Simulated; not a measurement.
# Ce2Au4Re4, a composed functional: a self-consistent calculation at fixed positions

Program: an electronic-structure code (development build), plane waves with its own PAW datasets. The cell is a known structure type with other elements put in, at an estimated volume. It was generated, and needn't be a real material.

## Input

Lengths are in Å, energies in eV and positions fractional. Keys for the starting density, mixing and convergence are left out.

```yaml
crystal:
  lattice:
    - [4.563529, 0.0, 0.0]
    - [0.0, 4.563529, 0.0]
    - [0.0, 0.0, 10.243915]
  atoms:
    - { symbol: Ce, position: [0.25, 0.25, 0.7456] }
    - { symbol: Ce, position: [0.75, 0.75, 0.2544] }
    - { symbol: Au, position: [0.25, 0.25, 0.12823] }
    - { symbol: Au, position: [0.75, 0.75, 0.87177] }
    - { symbol: Au, position: [0.75, 0.25, 0.5] }
    - { symbol: Au, position: [0.25, 0.75, 0.5] }
    - { symbol: Re, position: [0.25, 0.25, 0.379] }
    - { symbol: Re, position: [0.75, 0.75, 0.621] }
    - { symbol: Re, position: [0.75, 0.25, 0.0] }
    - { symbol: Re, position: [0.25, 0.75, 0.0] }
kpoints:
  mp_grid: { grid: [4, 4, 2], shift: [0.5, 0.5, 0.5] }
magnetization:
  spin_polarized: false
scf:
  occupations: { method: fermi_dirac }
  lower_state_search: "off"
hamiltonian:
  pseudopotentials: { kind: paw }
  xc: { exchange: { b88: 0.75, pbe: 0.25 }, correlation: lyp }
basis:
  ecutwfc: 420
```

## Result

- Free energy: -109366.7593 eV per cell, -10936.6759 eV per atom (its zero depends on the PAW datasets)
- Energy extrapolated to zero smearing: -109366.4154 eV per cell
- Valence electrons: 160
- k-points at the start of the run: 3
- Spin: not polarised

Electrons near each atom are the smooth valence density's integral over a sphere (radii in Å: Ce 1.40, Au 1.40, Re 1.40). The spheres may overlap, only waves up to 11 Å⁻¹ are summed, and the values aren't ionic charges.

| Atom | Electrons |
|---|---|
| Ce 1 | 9.25 |
| Ce 2 | 9.25 |
| Au 3 | 18.17 |
| Au 4 | 18.17 |
| Au 5 | 18.17 |
| Au 6 | 18.17 |
| Re 7 | 13.68 |
| Re 8 | 13.68 |
| Re 9 | 13.52 |
| Re 10 | 13.52 |

Long-wave Fourier components of the smooth valence density, as its integral over the cell times exp(-iG·r), in electrons:

| h k l | d, Å | Re | Im |
|---|---|---|---|
| 0 0 1 | 10.244 | -3.95 | 0.00 |
| 0 0 2 | 5.122 | 39.1 | 0.00 |
| 0 1 1 | 4.169 | -22.0 | 0.00 |
| 0 1 -1 | 4.169 | 22.0 | 0.00 |
| 1 0 1 | 4.169 | -22.0 | 0.00 |
| 1 0 -1 | 4.169 | 22.0 | 0.00 |
| 0 0 3 | 3.415 | -13.5 | 0.00 |
| 0 1 2 | 3.407 | -7.78 | 0.00 |
| 0 1 -2 | 3.407 | 7.78 | 0.00 |
| 1 0 2 | 3.407 | -7.78 | 0.00 |
| 1 0 -2 | 3.407 | 7.78 | 0.00 |
| 1 1 0 | 3.227 | -10.1 | 0.00 |
| 1 -1 0 | 3.227 | 10.1 | 0.00 |
| 1 1 1 | 3.078 | -11.1 | 0.00 |

This state isn't known to be the ground state.
